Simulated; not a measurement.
# Se2Pd2, PBE: a self-consistent calculation at fixed positions

Program: an electronic-structure code (development build), plane waves with its own PAW datasets. The cell is a known structure type with other elements put in, then strained and with its atoms displaced. It was generated, and needn't be a real material.

## Input

Lengths are in Å, energies in eV and positions fractional. Keys for the starting density, mixing and convergence are left out.

```yaml
crystal:
  lattice:
    - [-0.01905, 3.573864, -0.01303]
    - [4.097765, -1.808657, 0.007011]
    - [1.691528, 0.012416, -5.822929]
  atoms:
    - { symbol: Se, position: [0.088462, 0.274865, 0.225237] }
    - { symbol: Se, position: [0.854471, 0.699886, 0.691196] }
    - { symbol: Pd, position: [0.48605, 0.957519, 0.471082] }
    - { symbol: Pd, position: [0.922069, 0.96659, 0.965814] }
kpoints:
  mp_grid: { grid: [6, 5, 3], shift: [0.5, 0.5, 0.0] }
magnetization:
  spin_polarized: false
scf:
  occupations: { method: fermi_dirac }
  lower_state_search: "off"
hamiltonian:
  pseudopotentials: { kind: paw }
  xc: pbe
basis:
  ecutwfc: 420
```

## Result

- Free energy: -24883.2547 eV per cell, -6220.8137 eV per atom (its zero depends on the PAW datasets)
- Energy extrapolated to zero smearing: -24883.1951 eV per cell
- Valence electrons: 68
- k-points at the start of the run: 45
- Spin: not polarised

Electrons near each atom are the smooth valence density's integral over a sphere (radii in Å: Se 1.40, Pd 1.40). The spheres may overlap, only waves up to 11 Å⁻¹ are summed, and the values aren't ionic charges.

| Atom | Electrons |
|---|---|
| Se 1 | 15.26 |
| Se 2 | 15.44 |
| Pd 3 | 17.61 |
| Pd 4 | 17.37 |

Long-wave Fourier components of the smooth valence density, as the integral over the cell of the density times exp(-iG·r), in electrons:

| h k l | d, Å | Re | Im |
|---|---|---|---|
| 0 0 1 | 5.823 | -3.02 | -0.28 |
| 0 1 0 | 3.926 | 20.9 | 6.02 |
| 0 1 1 | 3.780 | -21.6 | -8.01 |
| 1 -1 0 | 3.268 | 10.6 | 6.72 |
| 1 0 0 | 3.238 | 15.1 | 7.71 |
| 1 -1 -1 | 2.993 | 2.71 | -0.13 |
| 1 0 1 | 2.988 | 5.44 | 3.68 |
| 0 0 2 | 2.912 | 2.92 | -1.68 |
| 0 1 -1 | 2.902 | 20.8 | -4.89 |
| 0 1 2 | 2.731 | 24.5 | 17.7 |
| 1 -1 1 | 2.725 | 35.8 | 11.0 |
| 1 0 -1 | 2.694 | 32.6 | 0.89 |
| 1 0 2 | 2.309 | -10.6 | -3.45 |
| 1 -1 -2 | 2.303 | -3.36 | 5.33 |

This state isn't known to be the ground state.
